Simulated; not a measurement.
# ZrHAu2Mg2, BLYP: a self-consistent calculation at fixed positions

Program: an electronic-structure code (development build), plane waves with its own PAW datasets. The cell is a crystal's, with a point defect. It was generated, and needn't be a real material.

## Input

Lengths are in Å, energies in eV and positions fractional. Keys for the starting density, mixing and convergence are left out.

```yaml
crystal:
  lattice:
    - [3.976494, -0.014617, 0.046013]
    - [-0.014617, 3.990313, -0.015589]
    - [0.071723, -0.0243, 6.146357]
  atoms:
    - { symbol: Zr, position: [0.266063, 0.258097, 0.718739] }
    - { symbol: H, position: [0.757399, 0.748597, 0.277048] }
    - { symbol: Au, position: [0.750192, 0.250087, 0.99231] }
    - { symbol: Au, position: [0.230736, 0.758635, 0.006046] }
    - { symbol: Mg, position: [0.24823, 0.25854, 0.336478] }
    - { symbol: Mg, position: [0.759577, 0.736317, 0.666913] }
kpoints:
  mp_grid: { grid: [5, 5, 3], shift: [0.0, 0.0, 0.0] }
magnetization:
  spin_polarized: false
scf:
  occupations: { method: gaussian, width: 0.0202 }
  lower_state_search: "off"
hamiltonian:
  pseudopotentials: { kind: paw }
  xc: blyp
basis:
  ecutwfc: 420
```

## Result

- Free energy: -34413.8191 eV per cell, -5735.6365 eV per atom (its zero depends on the PAW datasets)
- Energy extrapolated to zero smearing: -34413.8183 eV per cell
- Valence electrons: 71
- k-points at the start of the run: 38
- Spin: not polarised

Electrons near each atom are the smooth valence density's integral over a sphere (radii in Å: Zr 1.40, H 0.66, Au 1.40, Mg 1.40). The spheres may overlap, only waves up to 11 Å⁻¹ are summed, and the values aren't ionic charges.

| Atom | Electrons |
|---|---|
| Zr 1 | 10.49 |
| H 2 | 0.55 |
| Au 3 | 18.16 |
| Au 4 | 18.11 |
| Mg 5 | 9.12 |
| Mg 6 | 9.21 |

Long-wave Fourier components of the smooth valence density, as its integral over the cell times exp(-iG·r), in electrons:

| h k l | d, Å | Re | Im |
|---|---|---|---|
| 0 0 1 | 6.145 | 22.3 | 9.13 |
| 0 1 0 | 3.990 | -0.77 | -6.94 |
| 1 0 0 | 3.976 | 1.56 | -6.78 |
| 1 0 1 | 3.374 | -5.18 | 0.97 |
| 0 1 -1 | 3.358 | 5.61 | 1.89 |
| 0 1 1 | 3.335 | -3.03 | 0.73 |
| 1 0 -1 | 3.303 | 7.95 | 1.80 |
| 0 0 2 | 3.072 | 10.6 | -1.53 |
| 1 -1 0 | 2.826 | -2.17 | -2.78 |
| 1 1 0 | 2.806 | 2.23 | 1.65 |
| 1 -1 1 | 2.590 | -26.3 | 2.57 |
| 1 1 1 | 2.563 | 27.3 | -3.53 |
| 1 -1 -1 | 2.547 | -28.6 | -5.38 |
| 1 1 -1 | 2.542 | 27.6 | 4.39 |

This state isn't known to be the ground state.
